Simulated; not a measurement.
# As3Te, a composed functional: a self-consistent calculation at fixed positions

Program: an electronic-structure code (development build), plane waves with its own PAW datasets. The cell is a crystal's, with a point defect. It was generated, and needn't be a real material.

## Input

Lengths are in Å, energies in eV and positions fractional. Keys for the starting density, mixing and convergence are left out.

```yaml
crystal:
  lattice:
    - [5.97036, 3.443441, 0.016331]
    - [-1.985316, 3.43512, -0.003629]
    - [0.006837, -2.290012, 3.657266]
  atoms:
    - { symbol: As, position: [0.124794, 0.343635, 0.700565] }
    - { symbol: As, position: [0.615085, 0.834808, 0.665163] }
    - { symbol: Te, position: [0.378267, 0.152647, 0.312926] }
    - { symbol: As, position: [0.863191, 0.673261, 0.314406] }
kpoints:
  mp_grid: { grid: [3, 5, 5], shift: [0.5, 0.5, 0.5] }
magnetization:
  spin_polarized: false
scf:
  occupations: { method: gaussian, width: 0.1702 }
  lower_state_search: "off"
hamiltonian:
  pseudopotentials: { kind: paw }
  xc: { exchange: r2scan, correlation: pbesol }
basis:
  ecutwfc: 500
```

## Result

- Free energy: -21613.4644 eV per cell, -5403.3661 eV per atom (its zero depends on the PAW datasets)
- Energy extrapolated to zero smearing: -21613.4484 eV per cell
- Valence electrons: 61
- k-points at the start of the run: 38
- Spin: not polarised

Electrons near each atom are the smooth valence density's integral over a sphere (radii in Å: As 1.40, Te 1.40). The spheres may overlap, only waves up to 11 Å⁻¹ are summed, and the values aren't ionic charges.

| Atom | Electrons |
|---|---|
| As 1 | 13.86 |
| As 2 | 14.01 |
| Te 3 | 14.11 |
| As 4 | 13.85 |

Long-wave Fourier components of the smooth valence density, as its integral over the cell times exp(-iG·r), in electrons:

| h k l | d, Å | Re | Im |
|---|---|---|---|
| 1 0 0 | 6.585 | -1.75 | 0.02 |
| 1 0 -1 | 3.695 | -0.08 | -2.63 |
| 0 0 1 | 3.658 | -17.6 | 0.02 |
| 0 1 -1 | 3.490 | -2.78 | -0.63 |
| 0 1 0 | 3.485 | 0.46 | 1.43 |
| 2 0 0 | 3.292 | 0.18 | -0.58 |
| 1 1 -1 | 3.279 | 7.31 | 0.61 |
| 1 -1 0 | 3.279 | 9.46 | 1.02 |
| 1 -1 1 | 2.920 | -37.7 | -1.98 |
| 1 1 0 | 2.914 | -37.5 | -0.99 |
| 2 0 -1 | 2.912 | -35.4 | -1.44 |
| 1 0 1 | 2.859 | 3.61 | -1.26 |
| 2 -1 0 | 2.583 | 2.38 | 1.46 |
| 2 1 -1 | 2.582 | 0.82 | 0.31 |

This state isn't known to be the ground state.
